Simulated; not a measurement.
# O8Re2Bi2, PBE: a self-consistent calculation at fixed positions

Program: an electronic-structure code (development build), plane waves with its own PAW datasets. The cell is disordered. It was generated, and needn't be a real material.

## Input

Lengths are in Å, energies in eV and positions fractional. Keys for the starting density, mixing and convergence are left out.

```yaml
crystal:
  lattice:
    - [5.95445, -0.492206, 0.149161]
    - [-0.222722, 5.39379, -0.534452]
    - [0.522795, 0.347886, 5.019044]
  atoms:
    - { symbol: O, position: [0.473621, 0.658586, 0.960693] }
    - { symbol: O, position: [0.639657, 0.841782, 0.681938] }
    - { symbol: O, position: [0.276727, 0.551908, 0.261138] }
    - { symbol: O, position: [0.055812, 0.846502, 0.420206] }
    - { symbol: Re, position: [0.773131, 0.25348, 0.832663] }
    - { symbol: Re, position: [0.066719, 0.847869, 0.928387] }
    - { symbol: Bi, position: [0.463805, 0.992097, 0.308815] }
    - { symbol: Bi, position: [0.688132, 0.52434, 0.347205] }
    - { symbol: O, position: [0.057355, 0.528642, 0.558648] }
    - { symbol: O, position: [0.182755, 0.324472, 0.896571] }
    - { symbol: O, position: [0.138494, 0.167405, 0.562765] }
    - { symbol: O, position: [0.355463, 0.650851, 0.628134] }
kpoints:
  mp_grid: { grid: [3, 4, 4], shift: [0.5, 0.0, 0.5] }
magnetization:
  spin_polarized: false
scf:
  occupations: { method: fermi_dirac, width: 0.0858 }
  lower_state_search: "off"
hamiltonian:
  pseudopotentials: { kind: paw }
  xc: pbe
basis:
  ecutwfc: 420
```

## Result

- Free energy: -51033.2541 eV per cell, -4252.7712 eV per atom (its zero depends on the PAW datasets)
- Energy extrapolated to zero smearing: -51033.1237 eV per cell
- Valence electrons: 108
- k-points at the start of the run: 24
- Spin: not polarised

Electrons near each atom are the smooth valence density's integral over a sphere (radii in Å: O 0.95, Re 1.40, Bi 1.40). The spheres may overlap, only waves up to 11 Å⁻¹ are summed, and the values aren't ionic charges.

| Atom | Electrons |
|---|---|
| O 1 | 5.38 |
| O 2 | 5.45 |
| O 3 | 5.38 |
| O 4 | 5.42 |
| Re 5 | 13.08 |
| Re 6 | 12.88 |
| Bi 7 | 12.69 |
| Bi 8 | 12.75 |
| O 9 | 5.39 |
| O 10 | 5.28 |
| O 11 | 5.36 |
| O 12 | 5.41 |

Long-wave Fourier components of the smooth valence density, as its integral over the cell times exp(-iG·r), in electrons:

| h k l | d, Å | Re | Im |
|---|---|---|---|
| 1 0 0 | 5.888 | -0.46 | -3.59 |
| 0 1 0 | 5.381 | -3.45 | 11.2 |
| 0 0 1 | 5.019 | -5.65 | 4.47 |
| 1 -1 0 | 4.238 | -7.49 | 0.42 |
| 1 0 1 | 4.066 | 0.99 | 14.7 |
| 1 1 0 | 3.751 | 10.1 | -7.59 |
| 0 1 -1 | 3.705 | -2.88 | -5.17 |
| 0 1 1 | 3.637 | 9.90 | -1.13 |
| 1 0 -1 | 3.614 | 6.07 | -12.2 |
| 1 -1 1 | 3.411 | -12.3 | 1.73 |
| 1 1 1 | 3.099 | 9.99 | 12.4 |
| 1 -1 -1 | 3.089 | 13.7 | 1.35 |
| 2 0 0 | 2.944 | -0.07 | -15.7 |
| 1 1 -1 | 2.918 | 13.0 | -2.15 |

This state isn't known to be the ground state.
